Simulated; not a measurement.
# SrYbS2, r2SCAN +U: a self-consistent calculation at fixed positions

Program: an electronic-structure code (development build), plane waves with its own PAW datasets. The cell is a known structure type with other elements put in, then strained and with its atoms displaced. It was generated, and needn't be a real material.

## Input

Lengths are in Å, energies in eV and positions fractional. Keys for the starting density, mixing and convergence are left out.

```yaml
crystal:
  lattice:
    - [3.846681, 0.040149, -0.016724]
    - [-1.88857, 3.247736, -0.012124]
    - [-0.053872, -2.221949, 7.040272]
  atoms:
    - { symbol: Sr, position: [0.976254, 0.99995, 0.985772] }
    - { symbol: Yb, position: [0.575853, 0.999825, 0.496868], spin: 1.0 }
    - { symbol: S, position: [0.211853, 0.366032, 0.680302] }
    - { symbol: S, position: [0.709249, 0.447143, 0.314064] }
kpoints:
  mp_grid: { grid: [6, 6, 3], shift: [0.0, 0.0, 0.5] }
magnetization:
  spin_polarized: true
scf:
  occupations: { method: methfessel_paxton, width: 0.1366 }
hamiltonian:
  pseudopotentials: { kind: paw }
  xc: r2scan
  hubbard:
    projectors: all-electron-ortho-atomic
    sites: [{ species: Yb, l: f, u_eff: 4.12 }]
    double_counting: amf
basis:
  ecutwfc: 500
```

## Result

- Free energy: -19180.0910 eV per cell, -4795.0227 eV per atom (its zero depends on the PAW datasets)
- Energy extrapolated to zero smearing: -19180.0914 eV per cell
- Valence electrons: 46
- k-points at the start of the run: 56
- Spin: collinear
- Total spin moment of the cell: about 0.5 μB

Electrons near each atom are the smooth valence density's integral over a sphere (radii in Å: Sr 1.40, Yb 1.40, S 1.32). The spheres may overlap, only waves up to 11 Å⁻¹ are summed, and the values aren't ionic charges. The spin moments are the program's own, from other spheres that don't overlap.

| Atom | Electrons | Spin moment, μB |
|---|---|---|
| Sr 1 | 8.10 | -0.08 |
| Yb 2 | 22.41 | 0.93 |
| S 3 | 5.65 | -0.01 |
| S 4 | 5.66 | -0.01 |

Eigenvalues of the Hubbard occupation matrices (spin up; spin down):

- Yb 2 4f: 1.00 1.00 1.00 1.00 1.00 1.00 1.00; 0.07 1.00 1.00 1.00 1.00 1.00 1.00

Long-wave Fourier components of the smooth valence density, as its integral over the cell times exp(-iG·r), in electrons:

| h k l | d, Å | Re | Im |
|---|---|---|---|
| 0 0 1 | 7.026 | -17.9 | 0.24 |
| 0 0 2 | 3.513 | 18.6 | 1.54 |
| 1 0 0 | 3.297 | -10.2 | 8.68 |
| 1 -1 0 | 3.246 | -8.63 | 8.05 |
| 0 1 -1 | 3.235 | -11.1 | 0.42 |
| 1 0 -1 | 3.201 | 14.5 | -9.06 |
| 1 -1 1 | 3.135 | 14.2 | -4.43 |
| 0 1 0 | 3.110 | 16.8 | -3.14 |
| 1 0 1 | 2.807 | 22.4 | -4.73 |
| 0 1 -2 | 2.792 | 23.0 | 0.74 |
| 1 -1 -1 | 2.789 | 21.3 | -8.47 |
| 1 0 -2 | 2.638 | -6.06 | 8.03 |
| 1 -1 2 | 2.590 | -7.67 | 6.83 |
| 0 1 1 | 2.567 | -8.93 | 1.46 |

This state isn't known to be the ground state.
